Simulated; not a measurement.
# Cl4Te4Cd6, r2SCAN: a self-consistent calculation at fixed positions

Program: an electronic-structure code (development build), plane waves with its own PAW datasets. The cell is a slab in vacuum. It was generated, and needn't be a real material.

## Input

Lengths are in Å, energies in eV and positions fractional. Keys for the starting density, mixing and convergence are left out.

```yaml
crystal:
  lattice:
    - [12.880243, 0.0, 0.0]
    - [-0.002522, -7.897367, 0.0]
    - [0.0, 0.0, 20.06891692]
  atoms:
    - { symbol: Cl, position: [0.65692, 0.756939, 0.57645946] }
    - { symbol: Cl, position: [0.121501, 0.738253, 0.52356375] }
    - { symbol: Cl, position: [0.915788, 0.42647, 0.44330306] }
    - { symbol: Cl, position: [0.37559, 0.367938, 0.44952095] }
    - { symbol: Te, position: [0.121917, 0.254066, 0.56229444] }
    - { symbol: Te, position: [0.891694, 0.961384, 0.42354054] }
    - { symbol: Te, position: [0.673475, 0.268861, 0.50709382] }
    - { symbol: Te, position: [0.389419, 0.837717, 0.44545019] }
    - { symbol: Cd, position: [0.163037, 0.484512, 0.45090552] }
    - { symbol: Cd, position: [0.870261, 0.699471, 0.53262563] }
    - { symbol: Cd, position: [0.262708, 0.047276, 0.51231489] }
    - { symbol: Cd, position: [0.523582, 0.460707, 0.55675295] }
    - { symbol: Cd, position: [0.983096, 0.121437, 0.49655043] }
    - { symbol: Cd, position: [0.538977, 0.054195, 0.48924309] }
kpoints:
  mp_grid: { grid: [2, 3, 1], shift: [0.5, 0.0, 0.0] }
magnetization:
  spin_polarized: false
scf:
  occupations: { method: fermi_dirac }
  lower_state_search: "off"
hamiltonian:
  pseudopotentials: { kind: paw }
  xc: r2scan
efield:
  axis: 3
  dipole_correction: true
basis:
  ecutwfc: 500
```

## Result

- Free energy: -81925.7716 eV per cell, -5851.8408 eV per atom (its zero depends on the PAW datasets)
- Energy extrapolated to zero smearing: -81925.7588 eV per cell
- Valence electrons: 212
- k-points at the start of the run: 3
- Spin: not polarised

Electrons near each atom are the smooth valence density's integral over a sphere (radii in Å: Cl 1.28, Te 1.40, Cd 1.40). The spheres may overlap, only waves up to 11 Å⁻¹ are summed, and the values aren't ionic charges.

| Atom | Electrons |
|---|---|
| Cl 1 | 6.12 |
| Cl 2 | 6.18 |
| Cl 3 | 6.15 |
| Cl 4 | 6.14 |
| Te 5 | 14.26 |
| Te 6 | 14.27 |
| Te 7 | 14.18 |
| Te 8 | 14.10 |
| Cd 9 | 18.43 |
| Cd 10 | 18.38 |
| Cd 11 | 18.69 |
| Cd 12 | 18.53 |
| Cd 13 | 19.14 |
| Cd 14 | 18.78 |

Long-wave Fourier components of the smooth valence density, as its integral over the cell times exp(-iG·r), in electrons:

| h k l | d, Å | Re | Im |
|---|---|---|---|
| 0 0 1 | 20.069 | -201 | -1.64 |
| 1 0 0 | 12.880 | 9.33 | -9.57 |
| 1 0 1 | 10.840 | -13.0 | 4.10 |
| 1 0 -1 | 10.840 | -3.97 | 14.9 |
| 0 0 2 | 10.034 | 171 | 2.41 |
| 1 0 2 | 7.916 | 15.0 | -0.11 |
| 1 0 -2 | 7.916 | -2.49 | -17.9 |
| 0 1 0 | 7.897 | 16.3 | -21.2 |
| 0 1 1 | 7.349 | -13.8 | 13.5 |
| 0 1 -1 | 7.349 | -19.4 | 29.1 |
| 1 -1 0 | 6.734 | 12.7 | -0.44 |
| 1 1 0 | 6.732 | -7.78 | 0.85 |
| 0 0 3 | 6.690 | -130 | -1.79 |
| 2 0 0 | 6.440 | 22.4 | -3.48 |

This state isn't known to be the ground state.
